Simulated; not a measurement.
# Pt4Si4Lu4, PBE with spin-orbit coupling: a self-consistent calculation at fixed positions

Program: an electronic-structure code (development build), plane waves with its own PAW datasets. The cell is a known structure type with other elements put in, at an estimated volume. It was generated, and needn't be a real material.

## Input

Lengths are in Å, energies in eV and positions fractional. Keys for the starting density, mixing and convergence are left out.

```yaml
crystal:
  lattice:
    - [6.775999, 0.0, 0.0]
    - [0.0, 4.069323, 0.0]
    - [0.0, 0.0, 7.777507]
  atoms:
    - { symbol: Pt, position: [0.2702, 0.25, 0.3759] }
    - { symbol: Pt, position: [0.2298, 0.75, 0.8759] }
    - { symbol: Pt, position: [0.7702, 0.25, 0.1241] }
    - { symbol: Pt, position: [0.7298, 0.75, 0.6241] }
    - { symbol: Si, position: [0.1484, 0.25, 0.065] }
    - { symbol: Si, position: [0.3516, 0.75, 0.565] }
    - { symbol: Si, position: [0.6484, 0.25, 0.435] }
    - { symbol: Si, position: [0.8516, 0.75, 0.935] }
    - { symbol: Lu, position: [0.0291, 0.25, 0.6787] }
    - { symbol: Lu, position: [0.4709, 0.75, 0.1787] }
    - { symbol: Lu, position: [0.5291, 0.25, 0.8213] }
    - { symbol: Lu, position: [0.9709, 0.75, 0.3213] }
kpoints:
  mp_grid: { grid: [3, 5, 3], shift: [0.5, 0.0, 0.5] }
magnetization:
  noncollinear: true
  spin_orbit: true
scf:
  occupations: { method: cold, width: 0.1175 }
hamiltonian:
  pseudopotentials: { kind: paw_fr }
  xc: pbe
basis:
  ecutwfc: 420
```

## Result

- Free energy: -111784.4449 eV per cell, -9315.3704 eV per atom (its zero depends on the PAW datasets)
- Energy extrapolated to zero smearing: -111784.4436 eV per cell
- Valence electrons: 188
- k-points at the start of the run: 12
- Spin: spinor wavefunctions, with every site's spin moment under 0.01 μB

Electrons near each atom are the smooth valence density's integral over a sphere (radii in Å: Pt 1.40, Si 1.40, Lu 1.40). The spheres may overlap, only waves up to 11 Å⁻¹ are summed, and the values aren't ionic charges.

| Atom | Electrons |
|---|---|
| Pt 1 | 17.23 |
| Pt 2 | 17.23 |
| Pt 3 | 17.23 |
| Pt 4 | 17.23 |
| Si 5 | 3.48 |
| Si 6 | 3.48 |
| Si 7 | 3.48 |
| Si 8 | 3.48 |
| Lu 9 | 22.99 |
| Lu 10 | 22.99 |
| Lu 11 | 22.99 |
| Lu 12 | 22.99 |

Long-wave Fourier components of the smooth valence density, as its integral over the cell times exp(-iG·r), in electrons:

| h k l | d, Å | Re | Im |
|---|---|---|---|
| 1 0 1 | 5.109 | -25.6 | 0.00 |
| 1 0 -1 | 5.109 | -25.6 | 0.00 |
| 0 0 2 | 3.889 | -43.2 | 0.00 |
| 0 1 1 | 3.606 | 30.1 | 0.00 |
| 0 1 -1 | 3.606 | -30.1 | 0.00 |
| 2 0 0 | 3.388 | 20.2 | 0.00 |
| 1 0 2 | 3.373 | 33.9 | 0.00 |
| 1 0 -2 | 3.373 | -33.9 | 0.00 |
| 1 1 1 | 3.183 | 34.2 | 0.00 |
| 1 1 -1 | 3.183 | 34.2 | 0.00 |
| 1 -1 1 | 3.183 | -34.2 | 0.00 |
| 1 -1 -1 | 3.183 | -34.2 | 0.00 |
| 2 0 1 | 3.106 | 28.8 | 0.00 |
| 2 0 -1 | 3.106 | -28.8 | 0.00 |

This state isn't known to be the ground state.
